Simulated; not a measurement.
# Nb2Ir2, PBE: a self-consistent calculation at fixed positions

Program: an electronic-structure code (development build), plane waves with its own PAW datasets. The cell is strained, with displaced atoms. It was generated, and needn't be a real material.

## Input

Lengths are in Å, energies in eV and positions fractional. Keys for the starting density, mixing and convergence are left out.

```yaml
crystal:
  lattice:
    - [3.921002, -0.03446, 0.006978]
    - [-0.03446, 4.116325, 0.095213]
    - [0.006687, 0.091241, 3.993506]
  atoms:
    - { symbol: Nb, position: [0.992791, 0.486162, 0.489477] }
    - { symbol: Nb, position: [0.51995, 0.016814, 0.4784] }
    - { symbol: Ir, position: [0.512409, 0.475305, 0.963376] }
    - { symbol: Ir, position: [0.00539, 0.995667, 0.971233] }
kpoints:
  mp_grid: { grid: [5, 5, 5], shift: [0.0, 0.5, 0.5] }
magnetization:
  spin_polarized: false
scf:
  occupations: { method: fermi_dirac }
  lower_state_search: "off"
hamiltonian:
  pseudopotentials: { kind: paw }
  xc: pbe
basis:
  ecutwfc: 420
```

## Result

- Free energy: -32977.0407 eV per cell, -8244.2602 eV per atom (its zero depends on the PAW datasets)
- Energy extrapolated to zero smearing: -32976.9816 eV per cell
- Valence electrons: 60
- k-points at the start of the run: 63
- Spin: not polarised

Electrons near each atom are the smooth valence density's integral over a sphere (radii in Å: Nb 1.40, Ir 1.40). The spheres may overlap, only waves up to 11 Å⁻¹ are summed, and the values aren't ionic charges.

| Atom | Electrons |
|---|---|
| Nb 1 | 11.55 |
| Nb 2 | 11.55 |
| Ir 3 | 16.14 |
| Ir 4 | 16.12 |

Long-wave Fourier components of the smooth valence density, as its integral over the cell times exp(-iG·r), in electrons:

| h k l | d, Å | Re | Im |
|---|---|---|---|
| 0 1 0 | 4.113 | 0.13 | -3.36 |
| 0 0 1 | 3.990 | 6.82 | 3.32 |
| 1 0 0 | 3.921 | 0.09 | 2.04 |
| 0 1 1 | 2.932 | 0.43 | -0.83 |
| 1 -1 0 | 2.862 | 5.87 | -2.40 |
| 1 1 0 | 2.813 | 6.27 | 1.28 |
| 1 0 1 | 2.802 | 0.04 | -0.68 |
| 0 1 -1 | 2.800 | 0.10 | 0.93 |
| 1 0 -1 | 2.791 | 0.01 | -0.66 |
| 1 -1 -1 | 2.359 | 23.6 | -6.37 |
| 1 1 1 | 2.338 | 23.7 | 3.96 |
| 1 -1 1 | 2.295 | 23.5 | 1.49 |
| 1 1 -1 | 2.263 | 22.5 | -3.69 |
| 0 2 0 | 2.056 | 19.2 | 2.01 |

This state isn't known to be the ground state.
